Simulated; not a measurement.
# F6NaSbCs2, a composed functional: a self-consistent calculation at fixed positions

Program: an electronic-structure code (development build), plane waves with its own PAW datasets. The cell is a crystal's, with a point defect. It was generated, and needn't be a real material.

## Input

Lengths are in Å, energies in eV and positions fractional. Keys for the starting density, mixing and convergence are left out.

```yaml
crystal:
  lattice:
    - [0.003205, 4.50992, 4.516123]
    - [4.523883, -0.000669, 4.519997]
    - [4.518607, 4.508518, 0.004607]
  atoms:
    - { symbol: F, position: [0.746519, 0.247439, 0.237606] }
    - { symbol: F, position: [0.242566, 0.749987, 0.242686] }
    - { symbol: F, position: [0.235853, 0.759432, 0.758266] }
    - { symbol: F, position: [0.766606, 0.247701, 0.759154] }
    - { symbol: F, position: [0.244879, 0.235732, 0.760253] }
    - { symbol: F, position: [0.770667, 0.744727, 0.241405] }
    - { symbol: Na, position: [0.498465, 0.493766, 0.503808] }
    - { symbol: Sb, position: [0.003102, 0.005034, 0.997264] }
    - { symbol: Cs, position: [0.244872, 0.249402, 0.25193] }
    - { symbol: Cs, position: [0.747094, 0.748991, 0.757735] }
kpoints:
  mp_grid: { grid: [4, 4, 4], shift: [0.5, 0.0, 0.5] }
magnetization:
  spin_polarized: false
scf:
  occupations: { method: fermi_dirac, width: 0.0854 }
  lower_state_search: "off"
hamiltonian:
  pseudopotentials: { kind: paw }
  xc:
    exchange: { pbe: { weight: 1.0, kappa: 1.062, mu: 0.1854 } }
    correlation: lyp
basis:
  ecutwfc: 420
```

## Result

- Free energy: -24062.0927 eV per cell, -2406.2093 eV per atom (its zero depends on the PAW datasets)
- Energy extrapolated to zero smearing: -24062.0927 eV per cell
- Valence electrons: 84
- k-points at the start of the run: 32
- Spin: not polarised

Electrons near each atom are the smooth valence density's integral over a sphere (radii in Å: F 0.96, Na 1.40, Sb 1.40, Cs 1.40). The spheres may overlap, only waves up to 11 Å⁻¹ are summed, and the values aren't ionic charges.

| Atom | Electrons |
|---|---|
| F 1 | 6.70 |
| F 2 | 6.70 |
| F 3 | 6.69 |
| F 4 | 6.70 |
| F 5 | 6.71 |
| F 6 | 6.69 |
| Na 7 | 8.36 |
| Sb 8 | 13.00 |
| Cs 9 | 6.70 |
| Cs 10 | 6.70 |

Long-wave Fourier components of the smooth valence density, as its integral over the cell times exp(-iG·r), in electrons:

| h k l | d, Å | Re | Im |
|---|---|---|---|
| 0 1 0 | 5.217 | 4.98 | -0.62 |
| 1 1 1 | 5.216 | 6.89 | -0.58 |
| 1 0 0 | 5.211 | 6.62 | -0.35 |
| 0 0 1 | 5.209 | 6.56 | 0.34 |
| 0 1 1 | 4.520 | 21.0 | 1.07 |
| 1 1 0 | 4.516 | 21.0 | -0.52 |
| 1 0 1 | 4.510 | 21.0 | 0.54 |
| 1 2 1 | 3.197 | 11.4 | -1.43 |
| 1 -1 0 | 3.193 | 11.4 | -1.68 |
| 1 1 2 | 3.192 | 11.6 | -0.64 |
| 1 0 -1 | 3.192 | 11.5 | 0.02 |
| 2 1 1 | 3.191 | 11.6 | 2.18 |
| 0 1 -1 | 3.191 | 11.4 | -1.07 |
| 0 2 1 | 2.726 | -0.21 | -0.68 |

This state isn't known to be the ground state.
